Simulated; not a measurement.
# Rb2Br6Mn2, a composed functional: a self-consistent calculation at fixed positions

Program: an electronic-structure code (development build), plane waves with its own PAW datasets. The cell is strained, with displaced atoms. It was generated, and needn't be a real material.

## Input

Lengths are in Å, energies in eV and positions fractional. Keys for the starting density, mixing and convergence are left out.

```yaml
crystal:
  lattice:
    - [3.693913, 6.47638, 0.08511]
    - [-3.764161, 6.516938, 0.040075]
    - [0.039489, 0.063374, 6.569451]
  atoms:
    - { symbol: Rb, position: [0.327262, 0.361217, 0.782304] }
    - { symbol: Rb, position: [0.674305, 0.657268, 0.244535] }
    - { symbol: Br, position: [0.150879, 0.150991, 0.192822] }
    - { symbol: Br, position: [0.884655, 0.311014, 0.783632] }
    - { symbol: Br, position: [0.673158, 0.182478, 0.298273] }
    - { symbol: Br, position: [0.888816, 0.852319, 0.723296] }
    - { symbol: Br, position: [0.12742, 0.705898, 0.227146] }
    - { symbol: Br, position: [0.340534, 0.806524, 0.777764] }
    - { symbol: Mn, position: [0.000346, 0.971181, 0.025206] }
    - { symbol: Mn, position: [0.055262, 0.00364, 0.464226] }
kpoints:
  mp_grid: { grid: [2, 2, 2], shift: [0, 0, 0] }
magnetization:
  spin_polarized: false
scf:
  occupations: { method: cold, width: 0.0562 }
hamiltonian:
  pseudopotentials: { kind: paw }
  xc:
    exchange: pbe
    correlation: pbe
    exx: { coeff: 0.301, omega: 0.198 }
basis:
  ecutwfc: 420
```

## Result

The hybrid ran on the mesh above. Its free energy and density were then corrected to a 3×3×3 mesh, by adding the change that a PBE run showed between the two meshes.

- Free energy: -31054.7586 eV per cell, -3105.4759 eV per atom (its zero depends on the PAW datasets)
- Valence electrons: 90
- k-points at the start of the run: 8
- Spin: not polarised

Electrons near each atom are the smooth valence density's integral over a sphere (radii in Å: Rb 1.40, Br 1.40, Mn 1.40). The spheres may overlap, only waves up to 11 Å⁻¹ are summed, and the values aren't ionic charges.

| Atom | Electrons |
|---|---|
| Rb 1 | 7.44 |
| Rb 2 | 7.43 |
| Br 3 | 6.23 |
| Br 4 | 6.11 |
| Br 5 | 6.10 |
| Br 6 | 6.16 |
| Br 7 | 6.32 |
| Br 8 | 6.11 |
| Mn 9 | 14.48 |
| Mn 10 | 14.12 |

Long-wave Fourier components of the smooth valence density, as its integral over the cell times exp(-iG·r), in electrons:

| h k l | d, Å | Re | Im |
|---|---|---|---|
| 0 0 1 | 6.568 | 4.33 | -4.76 |
| 0 1 0 | 6.498 | 25.9 | 2.89 |
| 1 1 0 | 6.495 | 29.7 | -2.37 |
| 1 0 0 | 6.437 | 30.1 | -5.57 |
| 1 1 1 | 4.664 | -4.48 | -0.54 |
| 1 0 1 | 4.644 | 6.67 | -4.36 |
| 0 1 -1 | 4.622 | -4.10 | 7.35 |
| 0 1 1 | 4.617 | 1.36 | -4.25 |
| 1 1 -1 | 4.574 | 4.47 | 6.37 |
| 1 0 -1 | 4.552 | -2.56 | 3.23 |
| 1 2 0 | 3.763 | 24.4 | 0.83 |
| 1 -1 0 | 3.729 | 25.4 | -5.68 |
| 2 1 0 | 3.727 | 23.3 | -5.11 |
| 0 0 2 | 3.284 | -6.91 | 3.08 |

This state isn't known to be the ground state.
